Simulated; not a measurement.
# Th2Te2O2, ωPBEh: a self-consistent calculation at fixed positions

Program: an electronic-structure code (development build), plane waves with its own PAW datasets. The cell is strained, with displaced atoms. It was generated, and needn't be a real material.

## Input

Lengths are in Å, energies in eV and positions fractional. Keys for the starting density, mixing and convergence are left out.

```yaml
crystal:
  lattice:
    - [4.189101, -0.001538, -0.001484]
    - [-0.001538, 4.189305, -0.000232]
    - [-0.002714, -0.000425, 7.665178]
  atoms:
    - { symbol: Th, position: [0.268249, 0.256965, 0.166528] }
    - { symbol: Th, position: [0.749869, 0.733292, 0.829281] }
    - { symbol: Te, position: [0.260813, 0.266857, 0.638847] }
    - { symbol: Te, position: [0.75921, 0.737566, 0.36373] }
    - { symbol: O, position: [0.745272, 0.238569, 0.002117] }
    - { symbol: O, position: [0.250661, 0.757182, 0.004772] }
kpoints:
  mp_grid: { grid: [3, 3, 1], shift: [0, 0, 0] }
magnetization:
  spin_polarized: false
scf:
  occupations: { method: fermi_dirac, width: 0.0148 }
hamiltonian:
  pseudopotentials: { kind: paw }
  xc: wpbeh
basis:
  ecutwfc: 420
```

## Result

The hybrid ran on the mesh above. Its free energy and density were then corrected to a 4×4×3 mesh, by adding the change that a PBE run showed between the two meshes.

- Free energy: -41551.6218 eV per cell, -6925.2703 eV per atom (its zero depends on the PAW datasets)
- Valence electrons: 68
- k-points at the start of the run: 5
- Spin: not polarised

Electrons near each atom are the smooth valence density's integral over a sphere (radii in Å: Th 1.40, Te 1.40, O 0.95). The spheres may overlap, only waves up to 11 Å⁻¹ are summed, and the values aren't ionic charges.

| Atom | Electrons |
|---|---|
| Th 1 | 8.42 |
| Th 2 | 8.38 |
| Te 3 | 14.25 |
| Te 4 | 14.24 |
| O 5 | 5.74 |
| O 6 | 5.73 |

Long-wave Fourier components of the smooth valence density, as its integral over the cell times exp(-iG·r), in electrons:

| h k l | d, Å | Re | Im |
|---|---|---|---|
| 0 0 1 | 7.665 | 2.09 | 0.01 |
| 0 1 0 | 4.189 | -2.52 | 0.01 |
| 1 0 0 | 4.189 | -1.04 | 0.04 |
| 0 0 2 | 3.833 | 0.61 | -0.54 |
| 1 0 -1 | 3.677 | -7.92 | 0.27 |
| 0 1 -1 | 3.676 | -6.10 | 0.25 |
| 0 1 1 | 3.676 | 9.14 | -0.85 |
| 1 0 1 | 3.675 | 7.08 | -0.80 |
| 1 -1 0 | 2.963 | 16.8 | -1.55 |
| 1 1 0 | 2.961 | -16.7 | 1.85 |
| 1 0 -2 | 2.829 | 23.5 | -1.31 |
| 0 1 -2 | 2.828 | 24.2 | 0.09 |
| 0 1 2 | 2.828 | -22.0 | 0.20 |
| 1 0 2 | 2.827 | -23.4 | 1.58 |

This state isn't known to be the ground state.
